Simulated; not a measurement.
# Ag2La2MgAlF5, PBE: a self-consistent calculation at fixed positions

Program: an electronic-structure code (development build), plane waves with its own PAW datasets. The cell is a stack of two films. It was generated, and needn't be a real material.

## Input

Lengths are in Å, energies in eV and positions fractional. Keys for the starting density, mixing and convergence are left out.

```yaml
crystal:
  lattice:
    - [4.5082, 0.0954, -0.062864]
    - [0.552835, -3.625811, 0.037229]
    - [-0.177032, -0.161454, 12.6073]
  atoms:
    - { symbol: Ag, position: [0.921422, 0.885547, 0.074601] }
    - { symbol: Ag, position: [0.96359, 0.930003, 0.328065] }
    - { symbol: La, position: [0.43448, 0.455082, 0.194187] }
    - { symbol: La, position: [0.50602, 0.385023, 0.481589] }
    - { symbol: Mg, position: [0.095211, 0.129215, 0.737994] }
    - { symbol: Al, position: [0.69061, 0.873503, 0.894225] }
    - { symbol: F, position: [0.824978, 0.240131, 0.625383] }
    - { symbol: F, position: [0.424931, 0.995583, 0.832789] }
    - { symbol: F, position: [0.703157, 0.410205, 0.924568] }
    - { symbol: F, position: [0.992133, 0.750187, 0.831038] }
    - { symbol: F, position: [0.264299, 0.616139, 0.64253] }
kpoints:
  mp_grid: { grid: [4, 5, 2], shift: [0.5, 0.0, 0.5] }
magnetization:
  spin_polarized: false
scf:
  occupations: { method: fermi_dirac, width: 0.1269 }
  lower_state_search: "off"
hamiltonian:
  pseudopotentials: { kind: paw }
  xc: pbe
basis:
  ecutwfc: 420
```

## Result

- Free energy: -34190.3141 eV per cell, -3108.2104 eV per atom (its zero depends on the PAW datasets)
- Energy extrapolated to zero smearing: -34190.1865 eV per cell
- Valence electrons: 108
- k-points at the start of the run: 20
- Spin: not polarised

Electrons near each atom are the smooth valence density's integral over a sphere (radii in Å: Ag 1.40, La 1.40, Mg 1.40, Al 1.40, F 0.96). The spheres may overlap, only waves up to 11 Å⁻¹ are summed, and the values aren't ionic charges.

| Atom | Electrons |
|---|---|
| Ag 1 | 18.13 |
| Ag 2 | 18.03 |
| La 3 | 8.20 |
| La 4 | 8.19 |
| Mg 5 | 9.73 |
| Al 6 | 6.64 |
| F 7 | 6.75 |
| F 8 | 6.95 |
| F 9 | 6.80 |
| F 10 | 6.86 |
| F 11 | 6.69 |

Long-wave Fourier components of the smooth valence density, as its integral over the cell times exp(-iG·r), in electrons:

| h k l | d, Å | Re | Im |
|---|---|---|---|
| 0 0 1 | 12.601 | 6.28 | 1.12 |
| 0 0 2 | 6.300 | -10.3 | 1.10 |
| 1 0 0 | 4.469 | 23.8 | 8.03 |
| 1 0 -1 | 4.254 | -2.82 | 14.4 |
| 0 0 3 | 4.200 | 6.62 | -6.40 |
| 1 0 1 | 4.171 | 13.5 | 3.41 |
| 1 0 -2 | 3.700 | -6.33 | 15.4 |
| 0 1 0 | 3.636 | 17.5 | 6.83 |
| 1 0 2 | 3.593 | -12.3 | 13.1 |
| 0 1 1 | 3.516 | 16.6 | 5.02 |
| 0 1 -1 | 3.471 | -3.50 | 16.7 |
| 0 1 2 | 3.183 | -13.6 | 8.22 |
| 0 0 4 | 3.150 | -15.7 | -17.9 |
| 0 1 -2 | 3.116 | -6.71 | -8.27 |

This state isn't known to be the ground state.
